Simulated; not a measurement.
# Hf4Co8, LDA: a self-consistent calculation at fixed positions

Program: an electronic-structure code (development build), plane waves with its own PAW datasets. The cell is a slab in vacuum. It was generated, and needn't be a real material.

## Input

Lengths are in Å, energies in eV and positions fractional. Keys for the starting density, mixing and convergence are left out.

```yaml
crystal:
  lattice:
    - [4.874675, 0.0, 0.0]
    - [0.002584, -4.878791, 0.0]
    - [0.0, 0.0, 22.98312721]
  atoms:
    - { symbol: Hf, position: [0.562968, 0.576662, 0.47390871] }
    - { symbol: Hf, position: [0.081066, 0.055114, 0.63016347] }
    - { symbol: Hf, position: [0.047978, 0.592083, 0.41357647] }
    - { symbol: Hf, position: [0.559778, 0.060153, 0.54555695] }
    - { symbol: Co, position: [0.570586, 0.804177, 0.37353103] }
    - { symbol: Co, position: [0.074255, 0.300199, 0.50692869] }
    - { symbol: Co, position: [0.569929, 0.322238, 0.36983653] }
    - { symbol: Co, position: [0.064214, 0.788147, 0.52157833] }
    - { symbol: Co, position: [0.298144, 0.098915, 0.44693512] }
    - { symbol: Co, position: [0.830209, 0.54504, 0.5815719] }
    - { symbol: Co, position: [0.807022, 0.064571, 0.44026312] }
    - { symbol: Co, position: [0.307257, 0.567055, 0.57812873] }
kpoints:
  mp_grid: { grid: [4, 4, 1], shift: [0.5, 0.5, 0.0] }
magnetization:
  spin_polarized: false
scf:
  occupations: { method: fermi_dirac, width: 0.0612 }
  lower_state_search: "off"
hamiltonian:
  pseudopotentials: { kind: paw }
  xc: lda
efield:
  axis: 3
  dipole_correction: true
basis:
  ecutwfc: 420
```

## Result

- Free energy: -102403.2772 eV per cell, -8533.6064 eV per atom (its zero depends on the PAW datasets)
- Energy extrapolated to zero smearing: -102403.1546 eV per cell
- Valence electrons: 240
- k-points at the start of the run: 8
- Spin: not polarised

Electrons near each atom are the smooth valence density's integral over a sphere (radii in Å: Hf 1.40, Co 1.39). The spheres may overlap, only waves up to 11 Å⁻¹ are summed, and the values aren't ionic charges.

| Atom | Electrons |
|---|---|
| Hf 1 | 24.33 |
| Hf 2 | 23.74 |
| Hf 3 | 24.14 |
| Hf 4 | 24.14 |
| Co 5 | 16.75 |
| Co 6 | 17.56 |
| Co 7 | 16.62 |
| Co 8 | 17.55 |
| Co 9 | 17.38 |
| Co 10 | 16.93 |
| Co 11 | 17.18 |
| Co 12 | 17.12 |

Long-wave Fourier components of the smooth valence density, as its integral over the cell times exp(-iG·r), in electrons:

| h k l | d, Å | Re | Im |
|---|---|---|---|
| 0 0 1 | 22.983 | -208 | -8.31 |
| 0 0 2 | 11.492 | 129 | 12.5 |
| 0 0 3 | 7.661 | -41.6 | -10.6 |
| 0 0 4 | 5.746 | -18.7 | 4.09 |
| 0 1 0 | 4.879 | -1.81 | 3.33 |
| 1 0 0 | 4.875 | 2.04 | -1.54 |
| 0 1 1 | 4.772 | 8.02 | 8.27 |
| 0 1 -1 | 4.772 | -0.60 | -15.5 |
| 1 0 1 | 4.769 | 12.3 | 24.8 |
| 1 0 -1 | 4.769 | -16.3 | -21.1 |
| 0 0 5 | 4.597 | 37.0 | 3.22 |
| 0 1 2 | 4.491 | -12.2 | -10.9 |
| 0 1 -2 | 4.491 | -1.93 | 18.0 |
| 1 0 2 | 4.488 | -17.4 | -30.9 |

This state isn't known to be the ground state.
